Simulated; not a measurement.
# Mg2Pd2Ba, PBE: a self-consistent calculation at fixed positions

Program: an electronic-structure code (development build), plane waves with its own PAW datasets. The cell is a known structure type with other elements put in, then strained and with its atoms displaced. It was generated, and needn't be a real material.

## Input

Lengths are in Å, energies in eV and positions fractional. Keys for the starting density, mixing and convergence are left out.

```yaml
crystal:
  lattice:
    - [2.182945, 3.68795, 0.080557]
    - [-2.316801, 3.765232, 0.088603]
    - [-0.013663, 0.165845, 7.324142]
  atoms:
    - { symbol: Mg, position: [0.345945, 0.296796, 0.623891] }
    - { symbol: Mg, position: [0.682658, 0.659044, 0.392272] }
    - { symbol: Pd, position: [0.363975, 0.331503, 0.289104] }
    - { symbol: Pd, position: [0.729812, 0.617342, 0.737873] }
    - { symbol: Ba, position: [0.976823, 0.033033, 0.012296] }
kpoints:
  mp_grid: { grid: [5, 5, 3], shift: [0.0, 0.0, 0.0] }
magnetization:
  spin_polarized: false
scf:
  occupations: { method: fermi_dirac }
  lower_state_search: "off"
hamiltonian:
  pseudopotentials: { kind: paw }
  xc: pbe
basis:
  ecutwfc: 420
```

## Result

- Free energy: -23744.4912 eV per cell, -4748.8982 eV per atom (its zero depends on the PAW datasets)
- Energy extrapolated to zero smearing: -23744.4604 eV per cell
- Valence electrons: 66
- k-points at the start of the run: 38
- Spin: not polarised

Electrons near each atom are the smooth valence density's integral over a sphere (radii in Å: Mg 1.40, Pd 1.40, Ba 1.40). The spheres may overlap, only waves up to 11 Å⁻¹ are summed, and the values aren't ionic charges.

| Atom | Electrons |
|---|---|
| Mg 1 | 9.17 |
| Mg 2 | 9.12 |
| Pd 3 | 17.37 |
| Pd 4 | 17.35 |
| Ba 5 | 7.42 |

Long-wave Fourier components of the smooth valence density, as its integral over the cell times exp(-iG·r), in electrons:

| h k l | d, Å | Re | Im |
|---|---|---|---|
| 0 0 1 | 7.319 | -11.1 | 0.53 |
| 0 1 0 | 3.911 | -18.7 | -4.72 |
| 1 0 0 | 3.791 | -13.4 | 4.63 |
| 1 1 0 | 3.722 | -16.5 | 0.92 |
| 0 0 2 | 3.659 | -18.7 | 3.40 |
| 0 1 1 | 3.487 | 0.56 | -1.34 |
| 0 1 -1 | 3.413 | 21.6 | 4.10 |
| 1 0 1 | 3.396 | -1.64 | 6.25 |
| 1 1 1 | 3.380 | 26.2 | -5.85 |
| 1 0 -1 | 3.338 | 24.7 | -4.10 |
| 1 1 -1 | 3.259 | -1.72 | 2.48 |
| 0 1 2 | 2.707 | 7.73 | -1.61 |
| 1 1 2 | 2.671 | 15.6 | -2.04 |
| 1 0 2 | 2.661 | 3.29 | -4.07 |

This state isn't known to be the ground state.
